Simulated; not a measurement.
# Hg2Ag3I4S2, r2SCAN: a self-consistent calculation at fixed positions

Program: an electronic-structure code (development build), plane waves with its own PAW datasets. The cell is a crystal's, with a point defect. It was generated, and needn't be a real material.

## Input

Lengths are in Å, energies in eV and positions fractional. Keys for the starting density, mixing and convergence are left out.

```yaml
crystal:
  lattice:
    - [-0.068104, 7.607165, -0.139989]
    - [6.8533, -3.86669, 0.219104]
    - [-0.153011, 0.133114, -7.191985]
  atoms:
    - { symbol: Hg, position: [0.973114, 0.95564, 0.092488] }
    - { symbol: Hg, position: [0.000349, 0.024387, 0.544035] }
    - { symbol: Ag, position: [0.521061, 0.698279, 0.226915] }
    - { symbol: Ag, position: [0.500453, 0.365291, 0.749389] }
    - { symbol: Ag, position: [0.845078, 0.312453, 0.220969] }
    - { symbol: I, position: [0.394287, 0.287605, 0.33552] }
    - { symbol: I, position: [0.591724, 0.753222, 0.846684] }
    - { symbol: I, position: [0.175169, 0.726534, 0.308199] }
    - { symbol: I, position: [0.837255, 0.289444, 0.860514] }
    - { symbol: S, position: [0.794402, 0.026563, 0.326724] }
    - { symbol: S, position: [0.239159, 0.999265, 0.848986] }
kpoints:
  mp_grid: { grid: [3, 3, 3], shift: [0.5, 0.5, 0.0] }
magnetization:
  spin_polarized: false
scf:
  occupations: { method: cold, width: 0.0111 }
  lower_state_search: "off"
hamiltonian:
  pseudopotentials: { kind: paw }
  xc: r2scan
basis:
  ecutwfc: 500
```

## Result

- Free energy: -82391.2015 eV per cell, -7490.1092 eV per atom (its zero depends on the PAW datasets)
- Energy extrapolated to zero smearing: -82391.2012 eV per cell
- Valence electrons: 177
- k-points at the start of the run: 14
- Spin: not polarised

Electrons near each atom are the smooth valence density's integral over a sphere (radii in Å: Hg 1.40, Ag 1.40, I 1.40, S 1.32). The spheres may overlap, only waves up to 11 Å⁻¹ are summed, and the values aren't ionic charges.

| Atom | Electrons |
|---|---|
| Hg 1 | 18.61 |
| Hg 2 | 18.56 |
| Ag 3 | 18.01 |
| Ag 4 | 17.85 |
| Ag 5 | 18.12 |
| I 6 | 15.06 |
| I 7 | 15.08 |
| I 8 | 15.07 |
| I 9 | 15.10 |
| S 10 | 5.67 |
| S 11 | 5.05 |

Long-wave Fourier components of the smooth valence density, as its integral over the cell times exp(-iG·r), in electrons:

| h k l | d, Å | Re | Im |
|---|---|---|---|
| 0 0 1 | 7.183 | 9.25 | -25.4 |
| 0 1 0 | 6.814 | 12.3 | -10.4 |
| 1 -1 0 | 6.688 | 29.5 | 9.81 |
| 1 0 0 | 6.592 | 2.77 | 17.5 |
| 0 1 -1 | 5.052 | -18.6 | 9.20 |
| 1 -1 1 | 5.029 | 2.32 | 22.6 |
| 1 0 1 | 4.883 | -11.7 | 6.11 |
| 0 1 1 | 4.842 | 11.8 | 5.55 |
| 1 0 -1 | 4.831 | 7.85 | 35.6 |
| 1 -1 -1 | 4.771 | -20.1 | -3.66 |
| 1 -2 0 | 3.929 | 56.0 | -6.66 |
| 1 1 0 | 3.871 | 56.9 | -12.5 |
| 2 -1 0 | 3.801 | -46.4 | -11.8 |
| 0 0 2 | 3.592 | -46.4 | 16.6 |

This state isn't known to be the ground state.
